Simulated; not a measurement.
# F6CrCs2, r2SCAN: a self-consistent calculation at fixed positions

Program: an electronic-structure code (development build), plane waves with its own PAW datasets. The cell matches entry 1541456 of the Crystallography Open Database, at 1.003 times its volume per atom.

## Input

Lengths are in Å, energies in eV and positions fractional. Keys for the starting density, mixing and convergence are left out.

```yaml
crystal:
  lattice:
    - [0.0, 4.5157818, 4.5157818]
    - [4.5157818, 0.0, 4.5157818]
    - [4.5157818, 4.5157818, 0.0]
  atoms:
    - { symbol: F, position: [0.808, 0.192, 0.192] }
    - { symbol: F, position: [0.192, 0.808, 0.192] }
    - { symbol: F, position: [0.192, 0.808, 0.808] }
    - { symbol: F, position: [0.808, 0.192, 0.808] }
    - { symbol: F, position: [0.192, 0.192, 0.808] }
    - { symbol: F, position: [0.808, 0.808, 0.192] }
    - { symbol: Cr, position: [0.0, 0.0, 0.0] }
    - { symbol: Cs, position: [0.25, 0.25, 0.25] }
    - { symbol: Cs, position: [0.75, 0.75, 0.75] }
kpoints:
  mp_grid: { grid: [4, 4, 4], shift: [0.0, 0.0, 0.0] }
magnetization:
  spin_polarized: true
scf:
  occupations: { method: fermi_dirac }
hamiltonian:
  pseudopotentials: { kind: paw }
  xc: r2scan
basis:
  ecutwfc: 500
```

## Result

- Free energy: -19622.2636 eV per cell, -2180.2515 eV per atom (its zero depends on the PAW datasets)
- Energy extrapolated to zero smearing: -19622.2545 eV per cell
- Valence electrons: 74
- k-points at the start of the run: 36 (the crystal's symmetry wasn't imposed)
- Spin: collinear
- Total spin moment of the cell: about 2.0 μB

Electrons near each atom are the smooth valence density's integral over a sphere (radii in Å: F 0.96, Cr 1.40, Cs 1.40). The spheres may overlap, only waves up to 11 Å⁻¹ are summed, and the values aren't ionic charges. The spin moments are the program's own, from other spheres that don't overlap.

| Atom | Electrons | Spin moment, μB |
|---|---|---|
| F 1 | 6.80 | 0.02 |
| F 2 | 6.80 | 0.02 |
| F 3 | 6.80 | 0.02 |
| F 4 | 6.80 | 0.02 |
| F 5 | 6.80 | 0.02 |
| F 6 | 6.80 | 0.02 |
| Cr 7 | 16.99 | 1.51 |
| Cs 8 | 6.68 | 0.00 |
| Cs 9 | 6.68 | 0.00 |

Long-wave Fourier components of the smooth valence density, as its integral over the cell times exp(-iG·r), in electrons:

| h k l | d, Å | Re | Im |
|---|---|---|---|
| 0 0 1 | 5.214 | 25.7 | 0.00 |
| 0 1 0 | 5.214 | 25.7 | 0.00 |
| 1 0 0 | 5.214 | 25.7 | 0.00 |
| 1 1 1 | 5.214 | 25.7 | 0.00 |
| 0 1 1 | 4.516 | 16.5 | 0.00 |
| 1 0 1 | 4.516 | 16.5 | 0.00 |
| 1 1 0 | 4.516 | 16.5 | 0.00 |
| 1 2 1 | 3.193 | 10.6 | 0.00 |
| 2 1 1 | 3.193 | 10.6 | 0.00 |
| 0 1 -1 | 3.193 | 10.6 | 0.00 |
| 1 0 -1 | 3.193 | 10.6 | 0.00 |
| 1 1 2 | 3.193 | 10.6 | 0.00 |
| 1 -1 0 | 3.193 | 10.6 | 0.00 |
| 0 1 2 | 2.723 | 6.67 | 0.00 |

This state isn't known to be the ground state.
